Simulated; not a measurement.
# Tb2O4, r2SCAN: a self-consistent calculation at fixed positions

Program: an electronic-structure code (development build), plane waves with its own PAW datasets. The cell is a known structure type with other elements put in, at an estimated volume. It was generated, and needn't be a real material.

## Input

Lengths are in Å, energies in eV and positions fractional. Keys for the starting density, mixing and convergence are left out.

```yaml
crystal:
  lattice:
    - [2.60473377, 2.60473377, 0.0]
    - [-2.60473377, 2.60473377, 0.0]
    - [0.0, 0.0, 5.20946755]
  atoms:
    - { symbol: Tb, position: [0.0, 0.0, 0.0], spin: 7.0 }
    - { symbol: Tb, position: [0.5, 0.5, 0.5], spin: -7.0 }
    - { symbol: O, position: [0.5, 0.0, 0.25] }
    - { symbol: O, position: [0.0, 0.5, 0.75] }
    - { symbol: O, position: [0.5, 0.0, 0.75] }
    - { symbol: O, position: [0.0, 0.5, 0.25] }
kpoints:
  mp_grid: { grid: [5, 5, 4], shift: [0.0, 0.0, 0.5] }
magnetization:
  spin_polarized: true
scf:
  occupations: { method: fermi_dirac }
hamiltonian:
  pseudopotentials: { kind: paw }
  xc: r2scan
basis:
  ecutwfc: 500
```

## Result

- Free energy: -22198.0137 eV per cell, -3699.6689 eV per atom (its zero depends on the PAW datasets)
- Energy extrapolated to zero smearing: -22198.0099 eV per cell
- Valence electrons: 62
- k-points at the start of the run: 12
- Spin: collinear
- Total spin moment of the cell: about 0.0 μB

Electrons near each atom are the smooth valence density's integral over a sphere (radii in Å: Tb 1.40, O 0.95). The spheres may overlap, only waves up to 11 Å⁻¹ are summed, and the values aren't ionic charges. The spin moments are the program's own, from other spheres that don't overlap.

| Atom | Electrons | Spin moment, μB |
|---|---|---|
| Tb 1 | 16.89 | 6.41 |
| Tb 2 | 16.89 | -6.41 |
| O 3 | 5.77 | 0.00 |
| O 4 | 5.77 | 0.00 |
| O 5 | 5.77 | 0.00 |
| O 6 | 5.77 | 0.00 |

Long-wave Fourier components of the smooth valence density, as its integral over the cell times exp(-iG·r), in electrons:

| h k l | d, Å | Re | Im |
|---|---|---|---|
| 0 1 1 | 3.008 | 22.8 | 0.00 |
| 0 1 -1 | 3.008 | 22.8 | 0.00 |
| 1 0 1 | 3.008 | 22.8 | 0.00 |
| 1 0 -1 | 3.008 | 22.8 | 0.00 |
| 0 0 2 | 2.605 | 3.65 | 0.00 |
| 1 1 0 | 2.605 | 3.66 | 0.00 |
| 1 -1 0 | 2.605 | 3.66 | 0.00 |
| 1 1 2 | 1.842 | 24.0 | 0.00 |
| 1 1 -2 | 1.842 | 24.0 | 0.00 |
| 1 -1 2 | 1.842 | 24.0 | 0.00 |
| 1 -1 -2 | 1.842 | 24.0 | 0.00 |
| 0 2 0 | 1.842 | 24.0 | 0.00 |
| 2 0 0 | 1.842 | 24.0 | 0.00 |
| 0 1 3 | 1.571 | 9.86 | 0.00 |

This state isn't known to be the ground state. An open f shell has many self-consistent states, and a run often ends in a higher one.
